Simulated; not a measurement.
# O2Cl2Ti2, PBE +U: a self-consistent calculation at fixed positions

Program: an electronic-structure code (development build), plane waves with its own PAW datasets. The cell matches entry 1534961 of the Crystallography Open Database, at 1.032 times its volume per atom.

## Input

Lengths are in Å, energies in eV and positions fractional. Keys for the starting density, mixing and convergence are left out.

```yaml
crystal:
  lattice:
    - [3.82602145, 0.0, 0.0]
    - [0.0, 3.39652881, 0.0]
    - [0.0, 0.0, 8.13004293]
  atoms:
    - { symbol: O, position: [0.75, 0.75, 0.9446] }
    - { symbol: O, position: [0.25, 0.25, 0.0554] }
    - { symbol: Cl, position: [0.25, 0.25, 0.66804] }
    - { symbol: Cl, position: [0.75, 0.75, 0.33196] }
    - { symbol: Ti, position: [0.25, 0.75, 0.88068] }
    - { symbol: Ti, position: [0.75, 0.25, 0.11932] }
kpoints:
  mp_grid: { grid: [5, 5, 3], shift: [0.0, 0.0, 0.5] }
magnetization:
  spin_polarized: true
scf:
  occupations: { method: fermi_dirac, width: 0.0214 }
hamiltonian:
  pseudopotentials: { kind: paw }
  xc: pbe
  hubbard:
    projectors: all-electron-ortho-atomic
    sites: [{ species: Ti, l: d, u_eff: 4.59 }]
basis:
  ecutwfc: 420
```

## Result

- Free energy: -8296.5050 eV per cell, -1382.7508 eV per atom (its zero depends on the PAW datasets)
- Energy extrapolated to zero smearing: -8296.5050 eV per cell
- Valence electrons: 50
- k-points at the start of the run: 18
- Spin: collinear
- Total spin moment of the cell: about 2.0 μB

Electrons near each atom are the smooth valence density's integral over a sphere (radii in Å: O 0.95, Cl 1.28, Ti 1.40). The spheres may overlap, only waves up to 11 Å⁻¹ are summed, and the values aren't ionic charges. The spin moments are the program's own, from other spheres that don't overlap.

| Atom | Electrons | Spin moment, μB |
|---|---|---|
| O 1 | 5.79 | -0.02 |
| O 2 | 5.79 | -0.02 |
| Cl 3 | 6.29 | 0.00 |
| Cl 4 | 6.29 | 0.00 |
| Ti 5 | 11.12 | 0.71 |
| Ti 6 | 11.12 | 0.71 |

Long-wave Fourier components of the smooth valence density, as its integral over the cell times exp(-iG·r), in electrons:

| h k l | d, Å | Re | Im |
|---|---|---|---|
| 0 0 1 | 8.130 | 20.5 | 0.00 |
| 0 0 2 | 4.065 | 4.22 | 0.00 |
| 1 0 1 | 3.462 | 14.8 | 0.00 |
| 1 0 -1 | 3.462 | -14.8 | 0.00 |
| 0 1 1 | 3.134 | -6.62 | 0.00 |
| 0 1 -1 | 3.134 | 6.62 | 0.00 |
| 1 0 2 | 2.786 | 2.74 | 0.00 |
| 1 0 -2 | 2.786 | -2.74 | 0.00 |
| 0 0 3 | 2.710 | 2.04 | 0.00 |
| 0 1 2 | 2.606 | -22.7 | 0.00 |
| 0 1 -2 | 2.606 | 22.7 | 0.00 |
| 1 1 0 | 2.540 | -0.76 | 0.00 |
| 1 -1 0 | 2.540 | 0.76 | 0.00 |
| 1 1 1 | 2.425 | 3.88 | 0.00 |

This state isn't known to be the ground state.
